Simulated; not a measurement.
# Cu2Ru2Te2, PBE: a self-consistent calculation at fixed positions

Program: an electronic-structure code (development build), plane waves with its own PAW datasets. The cell is a known structure type with other elements put in, then strained and with its atoms displaced. It was generated, and needn't be a real material.

## Input

Lengths are in Å, energies in eV and positions fractional. Keys for the starting density, mixing and convergence are left out.

```yaml
crystal:
  lattice:
    - [4.263316, -0.032137, 0.024307]
    - [-0.032137, 4.134172, 0.05682]
    - [0.039458, 0.092236, 7.02544]
  atoms:
    - { symbol: Cu, position: [0.754971, 0.252537, 0.498446] }
    - { symbol: Cu, position: [0.24375, 0.745457, 0.495134] }
    - { symbol: Ru, position: [0.239072, 0.224959, 0.169555] }
    - { symbol: Ru, position: [0.74799, 0.751006, 0.829131] }
    - { symbol: Te, position: [0.256403, 0.241685, 0.723658] }
    - { symbol: Te, position: [0.750686, 0.743432, 0.272391] }
kpoints:
  mp_grid: { grid: [4, 4, 3], shift: [0.0, 0.0, 0.0] }
magnetization:
  spin_polarized: false
scf:
  occupations: { method: fermi_dirac }
  lower_state_search: "off"
hamiltonian:
  pseudopotentials: { kind: paw }
  xc: pbe
basis:
  ecutwfc: 420
```

## Result

- Free energy: -38962.7906 eV per cell, -6493.7984 eV per atom (its zero depends on the PAW datasets)
- Energy extrapolated to zero smearing: -38962.6771 eV per cell
- Valence electrons: 102
- k-points at the start of the run: 26
- Spin: not polarised

Electrons near each atom are the smooth valence density's integral over a sphere (radii in Å: Cu 1.40, Ru 1.40, Te 1.40). The spheres may overlap, only waves up to 11 Å⁻¹ are summed, and the values aren't ionic charges.

| Atom | Electrons |
|---|---|
| Cu 1 | 18.55 |
| Cu 2 | 18.55 |
| Ru 3 | 14.68 |
| Ru 4 | 14.67 |
| Te 5 | 14.13 |
| Te 6 | 14.14 |

Long-wave Fourier components of the smooth valence density, as its integral over the cell times exp(-iG·r), in electrons:

| h k l | d, Å | Re | Im |
|---|---|---|---|
| 0 0 1 | 7.023 | -26.3 | -0.72 |
| 1 0 0 | 4.263 | 1.43 | 0.04 |
| 0 1 0 | 4.133 | 1.40 | 0.15 |
| 1 0 1 | 3.663 | 0.62 | -1.13 |
| 1 0 -1 | 3.625 | -2.07 | 1.49 |
| 0 1 1 | 3.605 | 3.62 | -0.20 |
| 0 1 -1 | 3.521 | -0.49 | 0.72 |
| 0 0 2 | 3.512 | -0.98 | 0.66 |
| 1 -1 0 | 2.990 | 8.65 | -1.89 |
| 1 1 0 | 2.944 | -8.21 | -2.35 |
| 1 -1 -1 | 2.763 | 34.2 | -0.73 |
| 1 1 1 | 2.742 | -35.4 | -1.97 |
| 1 -1 1 | 2.740 | 33.2 | 0.40 |
| 1 0 2 | 2.726 | -18.3 | -0.69 |

This state isn't known to be the ground state.
